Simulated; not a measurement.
# NiAg2O2, r2SCAN: a self-consistent calculation at fixed positions

Program: an electronic-structure code (development build), plane waves with its own PAW datasets. The cell is a slab in vacuum. It was generated, and needn't be a real material.

## Input

Lengths are in Å, energies in eV and positions fractional. Keys for the starting density, mixing and convergence are left out.

```yaml
crystal:
  lattice:
    - [2.842178, 0.0, 0.0]
    - [1.30624, -2.570246, 0.0]
    - [0.0, 0.0, 23.25715306]
  atoms:
    - { symbol: Ni, position: [0.236514, 0.102224, 0.40778817] }
    - { symbol: Ag, position: [0.167661, 0.101003, 0.63452105] }
    - { symbol: Ag, position: [0.527069, 0.483975, 0.53290574] }
    - { symbol: O, position: [0.825403, 0.832151, 0.45989839] }
    - { symbol: O, position: [0.54377, 0.410083, 0.36547896] }
kpoints:
  mp_grid: { grid: [7, 7, 1], shift: [0.5, 0.5, 0.0] }
magnetization:
  spin_polarized: true
scf:
  occupations: { method: gaussian, width: 0.0445 }
hamiltonian:
  pseudopotentials: { kind: paw }
  xc: r2scan
efield:
  axis: 3
  dipole_correction: true
  amplitude: 0.246
basis:
  ecutwfc: 500
```

## Result

- Free energy: -22186.9182 eV per cell, -4437.3836 eV per atom (its zero depends on the PAW datasets)
- Energy extrapolated to zero smearing: -22186.9171 eV per cell
- Valence electrons: 68
- k-points at the start of the run: 25
- Spin: collinear
- Total spin moment of the cell: about 0.6 μB

Electrons near each atom are the smooth valence density's integral over a sphere (radii in Å: Ni 1.38, Ag 1.40, O 0.95). The spheres may overlap, only waves up to 11 Å⁻¹ are summed, and the values aren't ionic charges. The spin moments are the program's own, from other spheres that don't overlap.

| Atom | Electrons | Spin moment, μB |
|---|---|---|
| Ni 1 | 18.18 | 0.64 |
| Ag 2 | 18.02 | 0.00 |
| Ag 3 | 18.07 | -0.01 |
| O 4 | 5.64 | -0.01 |
| O 5 | 5.57 | -0.04 |

Long-wave Fourier components of the smooth valence density, as the integral over the cell of the density times exp(-iG·r), in electrons:

| h k l | d, Å | Re | Im |
|---|---|---|---|
| 0 0 1 | 23.257 | -55.6 | 2.18 |
| 0 0 2 | 11.629 | 26.1 | -0.90 |
| 0 0 3 | 7.752 | 3.55 | -3.56 |
| 0 0 4 | 5.814 | -18.5 | 6.94 |
| 0 0 5 | 4.651 | 15.3 | -4.58 |
| 0 0 6 | 3.876 | -2.11 | -4.56 |
| 0 0 7 | 3.322 | -9.06 | 16.6 |
| 0 0 8 | 2.907 | 10.8 | -25.2 |
| 0 0 9 | 2.584 | -3.85 | 25.6 |
| 0 1 0 | 2.570 | 6.40 | -13.8 |
| 0 1 1 | 2.555 | -2.71 | 10.7 |
| 0 1 -1 | 2.555 | -3.44 | 8.76 |
| 1 0 0 | 2.534 | -6.34 | -15.4 |
| 1 0 1 | 2.519 | 8.53 | 14.2 |

This state isn't known to be the ground state.
